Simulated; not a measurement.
# Ca4As2, a composed functional: a self-consistent calculation at fixed positions

Program: an electronic-structure code (development build), plane waves with its own PAW datasets. The cell is strained, with displaced atoms. It was generated, and needn't be a real material.

## Input

Lengths are in Å, energies in eV and positions fractional. Keys for the starting density, mixing and convergence are left out.

```yaml
crystal:
  lattice:
    - [0.055128, 4.655005, -0.115682]
    - [4.573437, 0.055128, 0.01639]
    - [2.286741, 2.549452, -7.565803]
  atoms:
    - { symbol: Ca, position: [0.474546, 0.992182, 0.001739] }
    - { symbol: Ca, position: [0.03447, 0.50342, 0.980562] }
    - { symbol: Ca, position: [0.312249, 0.327486, 0.33503] }
    - { symbol: Ca, position: [0.685651, 0.662913, 0.671785] }
    - { symbol: As, position: [0.163661, 0.124115, 0.719186] }
    - { symbol: As, position: [0.846727, 0.837784, 0.293297] }
kpoints:
  mp_grid: { grid: [4, 4, 3], shift: [0.5, 0.0, 0.0] }
magnetization:
  spin_polarized: false
scf:
  occupations: { method: gaussian, width: 0.1081 }
  lower_state_search: "off"
hamiltonian:
  pseudopotentials: { kind: paw }
  xc: { exchange: { pbe: 0.6, slater: 0.4 }, correlation: pbe }
basis:
  ecutwfc: 420
```

## Result

- Free energy: -16784.4999 eV per cell, -2797.4166 eV per atom (its zero depends on the PAW datasets)
- Energy extrapolated to zero smearing: -16784.4976 eV per cell
- Valence electrons: 70
- k-points at the start of the run: 24
- Spin: not polarised

Electrons near each atom are the smooth valence density's integral over a sphere (radii in Å: Ca 1.40, As 1.40). The spheres may overlap, only waves up to 11 Å⁻¹ are summed, and the values aren't ionic charges.

| Atom | Electrons |
|---|---|
| Ca 1 | 8.54 |
| Ca 2 | 8.55 |
| Ca 3 | 8.41 |
| Ca 4 | 8.45 |
| As 5 | 14.07 |
| As 6 | 14.01 |

Long-wave Fourier components of the smooth valence density, as its integral over the cell times exp(-iG·r), in electrons:

| h k l | d, Å | Re | Im |
|---|---|---|---|
| 0 0 1 | 7.509 | 2.55 | 1.40 |
| 1 0 1 | 4.507 | 8.19 | -2.90 |
| 0 1 0 | 4.384 | 7.99 | 2.15 |
| 1 0 0 | 4.379 | 7.64 | -3.18 |
| 0 1 1 | 4.364 | 7.69 | 0.70 |
| 0 0 2 | 3.754 | -14.2 | 3.40 |
| 1 0 2 | 3.496 | -6.78 | 1.01 |
| 0 1 -1 | 3.390 | -7.34 | -1.26 |
| 0 1 2 | 3.362 | -7.49 | -2.16 |
| 1 0 -1 | 3.324 | -8.66 | -2.81 |
| 1 1 1 | 3.300 | 21.6 | 0.70 |
| 1 -1 0 | 3.221 | 21.0 | -3.02 |
| 1 1 2 | 3.055 | -18.1 | -1.07 |
| 1 -1 1 | 3.005 | -18.0 | 0.57 |

This state isn't known to be the ground state.
